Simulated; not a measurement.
# Os4C3, PBE: a self-consistent calculation at fixed positions

Program: an electronic-structure code (development build), plane waves with its own PAW datasets. The cell is a known structure type with other elements put in, then strained and with its atoms displaced. It was generated, and needn't be a real material.

## Input

Lengths are in Å, energies in eV and positions fractional. Keys for the starting density, mixing and convergence are left out.

```yaml
crystal:
  lattice:
    - [0.003796, -1.814191, 2.903971]
    - [0.543439, -1.623231, -2.872071]
    - [8.450959, 0.256465, 0.163281]
  atoms:
    - { symbol: Os, position: [0.2986, 0.624927, 0.100758] }
    - { symbol: C, position: [0.325608, 0.461162, 0.335047] }
    - { symbol: Os, position: [0.919199, 0.778071, 0.370906] }
    - { symbol: Os, position: [0.722175, 0.341134, 0.86981] }
    - { symbol: C, position: [0.897192, 0.595062, 0.675718] }
    - { symbol: C, position: [0.010369, 0.035794, 0.973773] }
    - { symbol: Os, position: [0.179351, 0.300125, 0.596145] }
kpoints:
  mp_grid: { grid: [6, 6, 2], shift: [0.5, 0.5, 0.0] }
magnetization:
  spin_polarized: false
scf:
  occupations: { method: fermi_dirac }
  lower_state_search: "off"
hamiltonian:
  pseudopotentials: { kind: paw }
  xc: pbe
basis:
  ecutwfc: 420
```

## Result

- Free energy: -46282.5165 eV per cell, -6611.7881 eV per atom (its zero depends on the PAW datasets)
- Energy extrapolated to zero smearing: -46282.4465 eV per cell
- Valence electrons: 76
- k-points at the start of the run: 36
- Spin: not polarised

Electrons near each atom are the smooth valence density's integral over a sphere (radii in Å: Os 1.40, C 1.06). The spheres may overlap, only waves up to 11 Å⁻¹ are summed, and the values aren't ionic charges.

| Atom | Electrons |
|---|---|
| Os 1 | 15.08 |
| C 2 | 4.39 |
| Os 3 | 15.42 |
| Os 4 | 15.80 |
| C 5 | 4.62 |
| C 6 | 4.02 |
| Os 7 | 15.37 |

Long-wave Fourier components of the smooth valence density, as its integral over the cell times exp(-iG·r), in electrons:

| h k l | d, Å | Re | Im |
|---|---|---|---|
| 0 0 1 | 8.361 | -0.22 | 0.45 |
| 0 0 2 | 4.181 | 5.86 | 2.40 |
| 1 0 0 | 3.012 | 10.8 | -4.26 |
| 0 1 0 | 2.916 | -14.1 | -0.65 |
| 1 0 1 | 2.902 | -16.2 | 2.92 |
| 1 -1 0 | 2.892 | 4.32 | 0.97 |
| 0 1 1 | 2.891 | 15.5 | -1.80 |
| 1 -1 -1 | 2.802 | -18.2 | 6.43 |
| 0 0 3 | 2.787 | 5.26 | 0.65 |
| 1 0 -1 | 2.771 | -2.91 | 2.88 |
| 1 -1 1 | 2.669 | -10.2 | -1.87 |
| 0 1 -1 | 2.634 | -19.2 | 1.74 |
| 0 1 2 | 2.579 | 0.07 | 3.05 |
| 1 0 2 | 2.532 | -20.1 | -2.22 |

This state isn't known to be the ground state.
